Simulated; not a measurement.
# Si4Nd2, r2SCAN: a self-consistent calculation at fixed positions

Program: an electronic-structure code (development build), plane waves with its own PAW datasets. The cell is strained, with displaced atoms. It was generated, and needn't be a real material.

## Input

Lengths are in Å, energies in eV and positions fractional. Keys for the starting density, mixing and convergence are left out.

```yaml
crystal:
  lattice:
    - [0.015604, 3.967078, -0.026862]
    - [3.977397, 0.015604, -0.004939]
    - [2.004646, 2.035643, -6.54965]
  atoms:
    - { symbol: Si, position: [0.420315, 0.423394, 0.141993] }
    - { symbol: Si, position: [0.150898, 0.647951, 0.691621] }
    - { symbol: Si, position: [0.300129, 0.83845, 0.356962] }
    - { symbol: Si, position: [0.627064, 0.615789, 0.81909] }
    - { symbol: Nd, position: [0.956787, 0.981742, 0.988974], spin: 3.0 }
    - { symbol: Nd, position: [0.745982, 0.243167, 0.530698], spin: -3.0 }
kpoints:
  mp_grid: { grid: [5, 5, 3], shift: [0.5, 0.0, 0.5] }
magnetization:
  spin_polarized: true
scf:
  occupations: { method: gaussian, width: 0.0325 }
hamiltonian:
  pseudopotentials: { kind: paw }
  xc: r2scan
basis:
  ecutwfc: 500
```

## Result

- Free energy: -17247.9618 eV per cell, -2874.6603 eV per atom (its zero depends on the PAW datasets)
- Energy extrapolated to zero smearing: -17247.9611 eV per cell
- Valence electrons: 44
- k-points at the start of the run: 38
- Spin: collinear
- Total spin moment of the cell: about 0.0 μB

Electrons near each atom are the smooth valence density's integral over a sphere (radii in Å: Si 1.40, Nd 1.40). The spheres may overlap, only waves up to 11 Å⁻¹ are summed, and the values aren't ionic charges. The spin moments are the program's own, from other spheres that don't overlap.

| Atom | Electrons | Spin moment, μB |
|---|---|---|
| Si 1 | 3.80 | -0.01 |
| Si 2 | 4.30 | 0.00 |
| Si 3 | 3.73 | 0.01 |
| Si 4 | 4.42 | 0.00 |
| Nd 5 | 11.83 | 3.02 |
| Nd 6 | 11.80 | -3.04 |

Long-wave Fourier components of the smooth valence density, as its integral over the cell times exp(-iG·r), in electrons:

| h k l | d, Å | Re | Im |
|---|---|---|---|
| 0 0 1 | 6.533 | 0.41 | 3.97 |
| 1 0 1 | 3.810 | 3.09 | -2.31 |
| 0 1 1 | 3.808 | 5.80 | 6.61 |
| 0 1 0 | 3.802 | 5.62 | -4.02 |
| 1 0 0 | 3.781 | 5.63 | 8.05 |
| 0 0 2 | 3.267 | 11.4 | -1.61 |
| 1 0 2 | 2.953 | 7.70 | 8.63 |
| 0 1 2 | 2.941 | 3.70 | -4.27 |
| 0 1 -1 | 2.933 | 4.93 | 6.62 |
| 1 0 -1 | 2.913 | 7.66 | -4.80 |
| 1 1 1 | 2.820 | -0.66 | 3.02 |
| 1 -1 0 | 2.798 | -0.03 | 0.75 |
| 1 1 2 | 2.600 | 11.3 | 0.89 |
| 1 -1 1 | 2.579 | 11.5 | 0.14 |

This state isn't known to be the ground state. An open f shell has many self-consistent states, and a run often ends in a higher one.
